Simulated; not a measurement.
# TbB2Os2, PBE: a self-consistent calculation at fixed positions

Program: an electronic-structure code (development build), plane waves with its own PAW datasets. The cell is a known structure type with other elements put in, at an estimated volume. It was generated, and needn't be a real material.

## Input

Lengths are in Å, energies in eV and positions fractional. Keys for the starting density, mixing and convergence are left out.

```yaml
crystal:
  lattice:
    - [0.0, 3.790414, 0.0]
    - [3.790414, 0.0, 0.0]
    - [1.895207, 1.895207, -4.448495]
  atoms:
    - { symbol: Tb, position: [0.0, 0.0, 0.0] }
    - { symbol: B, position: [0.3783, 0.3783, 0.2434] }
    - { symbol: B, position: [0.6217, 0.6217, 0.7566] }
    - { symbol: Os, position: [0.75, 0.25, 0.5] }
    - { symbol: Os, position: [0.25, 0.75, 0.5] }
kpoints:
  mp_grid: { grid: [5, 5, 4], shift: [0.5, 0.5, 0.0] }
magnetization:
  spin_polarized: false
scf:
  occupations: { method: cold, width: 0.02 }
  lower_state_search: "off"
hamiltonian:
  pseudopotentials: { kind: paw }
  xc: pbe
basis:
  ecutwfc: 420
```

## Result

- Free energy: -33020.4245 eV per cell, -6604.0849 eV per atom (its zero depends on the PAW datasets)
- Energy extrapolated to zero smearing: -33020.4243 eV per cell
- Valence electrons: 57
- k-points at the start of the run: 33
- Spin: not polarised

Electrons near each atom are the smooth valence density's integral over a sphere (radii in Å: Tb 1.40, B 1.15, Os 1.40). The spheres may overlap, only waves up to 11 Å⁻¹ are summed, and the values aren't ionic charges.

| Atom | Electrons |
|---|---|
| Tb 1 | 17.16 |
| B 2 | 3.07 |
| B 3 | 3.07 |
| Os 4 | 15.36 |
| Os 5 | 15.36 |

Long-wave Fourier components of the smooth valence density, as its integral over the cell times exp(-iG·r), in electrons:

| h k l | d, Å | Re | Im |
|---|---|---|---|
| 0 0 1 | 4.449 | -9.47 | 0.00 |
| 0 1 0 | 3.487 | 10.5 | 0.00 |
| 0 1 1 | 3.487 | 10.5 | 0.00 |
| 1 0 0 | 3.487 | 10.5 | 0.00 |
| 1 0 1 | 3.487 | 10.5 | 0.00 |
| 1 1 1 | 2.680 | -3.14 | 0.00 |
| 1 -1 0 | 2.680 | -3.15 | 0.00 |
| 0 1 2 | 2.336 | 10.3 | 0.00 |
| 0 1 -1 | 2.336 | 10.3 | 0.00 |
| 1 0 2 | 2.336 | 10.3 | 0.00 |
| 1 0 -1 | 2.336 | 10.3 | 0.00 |
| 1 1 0 | 2.296 | 22.0 | 0.00 |
| 1 1 2 | 2.296 | 22.0 | 0.00 |
| 1 -1 1 | 2.296 | 22.0 | 0.00 |

This state isn't known to be the ground state.
